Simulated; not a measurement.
# TiO6TeBa2, PBE: a self-consistent calculation at fixed positions

Program: an electronic-structure code (development build), plane waves with its own PAW datasets. The cell is a known structure type with other elements put in, at an estimated volume. It was generated, and needn't be a real material.

## Input

Lengths are in Å, energies in eV and positions fractional. Keys for the starting density, mixing and convergence are left out.

```yaml
crystal:
  lattice:
    - [0.0, 5.59868572, 0.0]
    - [5.59868572, 0.0, 0.0]
    - [2.79934336, 2.79934336, -4.32778261]
  atoms:
    - { symbol: Ti, position: [0.0, 0.0, 0.0], spin: 1.0 }
    - { symbol: O, position: [0.244, 0.263, 0.0] }
    - { symbol: O, position: [0.263, 0.756, 0.0] }
    - { symbol: O, position: [0.756, 0.737, 0.0] }
    - { symbol: O, position: [0.737, 0.244, 0.0] }
    - { symbol: Te, position: [0.5, 0.5, 0.0] }
    - { symbol: O, position: [0.281, 0.281, 0.438] }
    - { symbol: O, position: [0.719, 0.719, 0.562] }
    - { symbol: Ba, position: [0.75, 0.25, 0.5] }
    - { symbol: Ba, position: [0.25, 0.75, 0.5] }
kpoints:
  mp_grid: { grid: [4, 4, 4], shift: [0.0, 0.0, 0.0] }
magnetization:
  spin_polarized: true
scf:
  occupations: { method: gaussian, width: 0.0135 }
hamiltonian:
  pseudopotentials: { kind: paw }
  xc: pbe
basis:
  ecutwfc: 420
```

## Result

- Free energy: -24789.1097 eV per cell, -2478.9110 eV per atom (its zero depends on the PAW datasets)
- Energy extrapolated to zero smearing: -24789.1097 eV per cell
- Valence electrons: 84
- k-points at the start of the run: 36 (the crystal's symmetry wasn't imposed)
- Spin: collinear
- Total spin moment of the cell: about 0.8 μB

Electrons near each atom are the smooth valence density's integral over a sphere (radii in Å: Ti 1.40, O 0.95, Te 1.40, Ba 1.40). The spheres may overlap, only waves up to 11 Å⁻¹ are summed, and the values aren't ionic charges. The spin moments are the program's own, from other spheres that don't overlap.

| Atom | Electrons | Spin moment, μB |
|---|---|---|
| Ti 1 | 11.32 | 0.53 |
| O 2 | 5.77 | -0.01 |
| O 3 | 5.78 | 0.00 |
| O 4 | 5.77 | -0.01 |
| O 5 | 5.78 | 0.00 |
| Te 6 | 15.42 | 0.00 |
| O 7 | 5.76 | 0.00 |
| O 8 | 5.76 | 0.00 |
| Ba 9 | 7.42 | 0.01 |
| Ba 10 | 7.42 | 0.01 |

Long-wave Fourier components of the smooth valence density, as its integral over the cell times exp(-iG·r), in electrons:

| h k l | d, Å | Re | Im |
|---|---|---|---|
| 0 1 1 | 4.701 | -5.38 | 0.00 |
| 1 0 1 | 4.701 | -5.38 | 0.00 |
| 0 1 0 | 4.701 | -5.38 | 0.00 |
| 1 0 0 | 4.701 | -5.38 | 0.00 |
| 0 0 1 | 4.328 | 20.8 | 0.00 |
| 1 -1 0 | 3.959 | 19.7 | 0.00 |
| 1 1 1 | 3.959 | 19.7 | 0.00 |
| 1 1 2 | 2.921 | 14.3 | 0.00 |
| 1 -1 1 | 2.921 | 14.3 | 0.00 |
| 1 -1 -1 | 2.921 | 14.3 | 0.00 |
| 1 1 0 | 2.921 | 14.3 | 0.00 |
| 0 2 1 | 2.799 | 13.0 | 0.00 |
| 2 0 1 | 2.799 | 13.0 | 0.00 |
| 0 1 2 | 2.565 | 2.51 | 0.00 |

This state isn't known to be the ground state.
